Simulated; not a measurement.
# Pd4Cl8, revPBE: a self-consistent calculation at fixed positions

Program: an electronic-structure code (development build), plane waves with its own PAW datasets. The cell is disordered. It was generated, and needn't be a real material.

## Input

Lengths are in Å, energies in eV and positions fractional. Keys for the starting density, mixing and convergence are left out.

```yaml
crystal:
  lattice:
    - [6.377998, 0.086207, -0.732037]
    - [-0.427696, 7.287921, -0.741448]
    - [-0.609577, 0.263667, 6.253973]
  atoms:
    - { symbol: Pd, position: [0.512372, 0.299711, 0.491463] }
    - { symbol: Pd, position: [0.6615, 0.882697, 0.999476] }
    - { symbol: Pd, position: [0.067453, 0.987001, 0.791548] }
    - { symbol: Pd, position: [0.054298, 0.435667, 0.286857] }
    - { symbol: Cl, position: [0.270028, 0.75066, 0.134401] }
    - { symbol: Cl, position: [0.857729, 0.751545, 0.421915] }
    - { symbol: Cl, position: [0.503837, 0.876992, 0.523336] }
    - { symbol: Cl, position: [0.688927, 0.283032, 0.970549] }
    - { symbol: Cl, position: [0.305749, 0.633993, 0.726487] }
    - { symbol: Cl, position: [0.926765, 0.458523, 0.714503] }
    - { symbol: Cl, position: [0.132716, 0.043043, 0.341263] }
    - { symbol: Cl, position: [0.285172, 0.334865, 0.949988] }
kpoints:
  mp_grid: { grid: [3, 3, 3], shift: [0.0, 0.5, 0.0] }
magnetization:
  spin_polarized: false
scf:
  occupations: { method: fermi_dirac }
  lower_state_search: "off"
hamiltonian:
  pseudopotentials: { kind: paw }
  xc: revpbe
basis:
  ecutwfc: 420
```

## Result

- Free energy: -36563.4911 eV per cell, -3046.9576 eV per atom (its zero depends on the PAW datasets)
- Energy extrapolated to zero smearing: -36563.1342 eV per cell
- Valence electrons: 128
- k-points at the start of the run: 14
- Spin: not polarised

Electrons near each atom are the smooth valence density's integral over a sphere (radii in Å: Pd 1.40, Cl 1.28). The spheres may overlap, only waves up to 11 Å⁻¹ are summed, and the values aren't ionic charges.

| Atom | Electrons |
|---|---|
| Pd 1 | 16.74 |
| Pd 2 | 16.74 |
| Pd 3 | 16.74 |
| Pd 4 | 16.74 |
| Cl 5 | 6.06 |
| Cl 6 | 6.05 |
| Cl 7 | 6.02 |
| Cl 8 | 6.04 |
| Cl 9 | 6.02 |
| Cl 10 | 6.04 |
| Cl 11 | 6.05 |
| Cl 12 | 6.04 |

Long-wave Fourier components of the smooth valence density, as its integral over the cell times exp(-iG·r), in electrons:

| h k l | d, Å | Re | Im |
|---|---|---|---|
| 0 1 0 | 7.320 | 4.41 | -3.06 |
| 1 0 0 | 6.272 | 6.10 | -5.85 |
| 0 0 1 | 6.138 | -0.61 | 2.28 |
| 1 0 -1 | 4.940 | 4.32 | 8.67 |
| 1 -1 0 | 4.873 | 0.91 | 3.66 |
| 0 1 -1 | 4.853 | 17.3 | -2.59 |
| 1 1 0 | 4.660 | -7.46 | 9.16 |
| 0 1 1 | 4.567 | 10.8 | 26.6 |
| 1 1 -1 | 4.121 | -4.30 | -25.8 |
| 1 -1 -1 | 4.069 | -7.04 | 9.37 |
| 1 0 1 | 3.986 | 2.44 | 3.63 |
| 0 2 0 | 3.660 | 5.04 | 38.2 |
| 1 -1 1 | 3.606 | 9.24 | 34.3 |
| 1 1 1 | 3.404 | -0.10 | 17.2 |

This state isn't known to be the ground state.
